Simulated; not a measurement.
# S6P2Bi2, LDA: a self-consistent calculation at fixed positions

Program: an electronic-structure code (development build), plane waves with its own PAW datasets. The cell is a known structure type with other elements put in, at an estimated volume, with no exact symmetry. It was generated, and needn't be a real material.

## Input

Lengths are in Å, energies in eV and positions fractional. Keys for the starting density, mixing and convergence are left out.

```yaml
crystal:
  lattice:
    - [0.01344865, 7.07861673, -0.12385246]
    - [4.06360428, -3.61260695, 4.82593561]
    - [4.13891894, 3.62808585, -4.88034556]
  atoms:
    - { symbol: S, position: [0.505011, 0.302595, 0.302195] }
    - { symbol: S, position: [0.49831, 0.696568, 0.698496] }
    - { symbol: P, position: [0.335691, 0.339524, 0.665243] }
    - { symbol: P, position: [0.665542, 0.654468, 0.332448] }
    - { symbol: Bi, position: [0.995172, 0.731565, 0.729435] }
    - { symbol: Bi, position: [0.001472, 0.268906, 0.254243] }
    - { symbol: S, position: [0.462392, 0.216994, 0.774171] }
    - { symbol: S, position: [0.978793, 0.220386, 0.782809] }
    - { symbol: S, position: [0.542851, 0.781947, 0.217631] }
    - { symbol: S, position: [0.013353, 0.773556, 0.220907] }
kpoints:
  mp_grid: { grid: [3, 3, 3], shift: [0.0, 0.0, 0.0] }
magnetization:
  spin_polarized: false
scf:
  occupations: { method: fermi_dirac, width: 0.0592 }
  lower_state_search: "off"
hamiltonian:
  pseudopotentials: { kind: paw }
  xc: lda
basis:
  ecutwfc: 420
```

## Result

- Free energy: -30838.5665 eV per cell, -3083.8567 eV per atom (its zero depends on the PAW datasets)
- Energy extrapolated to zero smearing: -30838.5148 eV per cell
- Valence electrons: 76
- k-points at the start of the run: 14
- Spin: not polarised

Electrons near each atom are the smooth valence density's integral over a sphere (radii in Å: S 1.32, P 1.39, Bi 1.40). The spheres may overlap, only waves up to 11 Å⁻¹ are summed, and the values aren't ionic charges.

| Atom | Electrons |
|---|---|
| S 1 | 5.28 |
| S 2 | 5.25 |
| P 3 | 5.16 |
| P 4 | 5.21 |
| Bi 5 | 12.52 |
| Bi 6 | 12.52 |
| S 7 | 5.22 |
| S 8 | 5.31 |
| S 9 | 5.19 |
| S 10 | 5.38 |

Long-wave Fourier components of the smooth valence density, as its integral over the cell times exp(-iG·r), in electrons:

| h k l | d, Å | Re | Im |
|---|---|---|---|
| 0 0 1 | 6.270 | -5.30 | -0.10 |
| 0 1 0 | 6.190 | -6.70 | -0.03 |
| 1 -1 1 | 5.787 | 11.2 | 1.86 |
| 1 0 0 | 5.600 | 11.4 | 0.75 |
| 1 0 1 | 5.367 | 9.26 | -0.16 |
| 1 -1 0 | 5.348 | 8.44 | -0.23 |
| 0 1 -1 | 4.789 | 11.9 | -1.24 |
| 0 1 1 | 4.101 | -5.13 | -0.57 |
| 1 -1 2 | 3.636 | -1.88 | -0.03 |
| 1 -2 1 | 3.599 | -2.82 | -0.05 |
| 2 -1 1 | 3.538 | 15.8 | 1.04 |
| 1 0 -1 | 3.537 | -2.12 | 0.23 |
| 1 1 0 | 3.513 | -3.31 | 0.05 |
| 1 0 2 | 3.363 | -14.0 | -1.82 |

This state isn't known to be the ground state.
